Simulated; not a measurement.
# RuSnAg2S4, a composed functional: a self-consistent calculation at fixed positions

Program: an electronic-structure code (development build), plane waves with its own PAW datasets. The cell is a known structure type with other elements put in, then strained and with its atoms displaced. It was generated, and needn't be a real material.

## Input

Lengths are in Å, energies in eV and positions fractional. Keys for the starting density, mixing and convergence are left out.

```yaml
crystal:
  lattice:
    - [-3.26891, 3.733667, 3.278854]
    - [3.260924, -3.907979, 3.476982]
    - [3.379731, 4.005283, -3.485286]
  atoms:
    - { symbol: Ru, position: [0.999832, 0.001438, 0.009334] }
    - { symbol: Sn, position: [0.494403, 0.00838, 0.499327] }
    - { symbol: Ag, position: [0.213557, 0.503898, 0.708959] }
    - { symbol: Ag, position: [0.807178, 0.509614, 0.303673] }
    - { symbol: S, position: [0.544054, 0.400297, 0.531246] }
    - { symbol: S, position: [0.877794, 0.004813, 0.475651] }
    - { symbol: S, position: [0.465673, 0.990133, 0.850445] }
    - { symbol: S, position: [0.138392, 0.606965, 0.147073] }
kpoints:
  mp_grid: { grid: [4, 4, 4], shift: [0.0, 0.0, 0.0] }
magnetization:
  spin_polarized: false
scf:
  occupations: { method: fermi_dirac }
  lower_state_search: "off"
hamiltonian:
  pseudopotentials: { kind: paw }
  xc: { exchange: { b88: 0.18, slater: 0.82 }, correlation: pbe }
basis:
  ecutwfc: 420
```

## Result

- Free energy: -29932.8123 eV per cell, -3741.6015 eV per atom (its zero depends on the PAW datasets)
- Energy extrapolated to zero smearing: -29932.6606 eV per cell
- Valence electrons: 92
- k-points at the start of the run: 36
- Spin: not polarised

Electrons near each atom are the smooth valence density's integral over a sphere (radii in Å: Ru 1.40, Sn 1.40, Ag 1.40, S 1.32). The spheres may overlap, only waves up to 11 Å⁻¹ are summed, and the values aren't ionic charges.

| Atom | Electrons |
|---|---|
| Ru 1 | 14.37 |
| Sn 2 | 12.83 |
| Ag 3 | 18.08 |
| Ag 4 | 18.10 |
| S 5 | 5.36 |
| S 6 | 5.30 |
| S 7 | 5.30 |
| S 8 | 5.38 |

Long-wave Fourier components of the smooth valence density, as its integral over the cell times exp(-iG·r), in electrons:

| h k l | d, Å | Re | Im |
|---|---|---|---|
| 0 1 -1 | 5.221 | 8.18 | 0.80 |
| 0 0 1 | 5.109 | -11.0 | -0.22 |
| 1 -1 0 | 4.965 | -9.59 | -0.73 |
| 1 0 0 | 4.956 | 8.83 | -1.03 |
| 1 0 -1 | 4.736 | -6.37 | 2.16 |
| 0 1 0 | 4.730 | -6.44 | 0.96 |
| 1 -1 1 | 3.864 | -10.2 | 2.17 |
| 1 1 -1 | 3.374 | 36.4 | -1.12 |
| 1 -1 -1 | 3.319 | 37.0 | 2.15 |
| 0 1 -2 | 3.082 | 38.8 | -6.92 |
| 1 -2 1 | 3.016 | 38.2 | -7.69 |
| 1 0 1 | 2.969 | 37.2 | -10.3 |
| 2 -1 0 | 2.913 | 37.9 | 6.93 |
| 1 1 -2 | 2.863 | -3.77 | 5.75 |

This state isn't known to be the ground state.
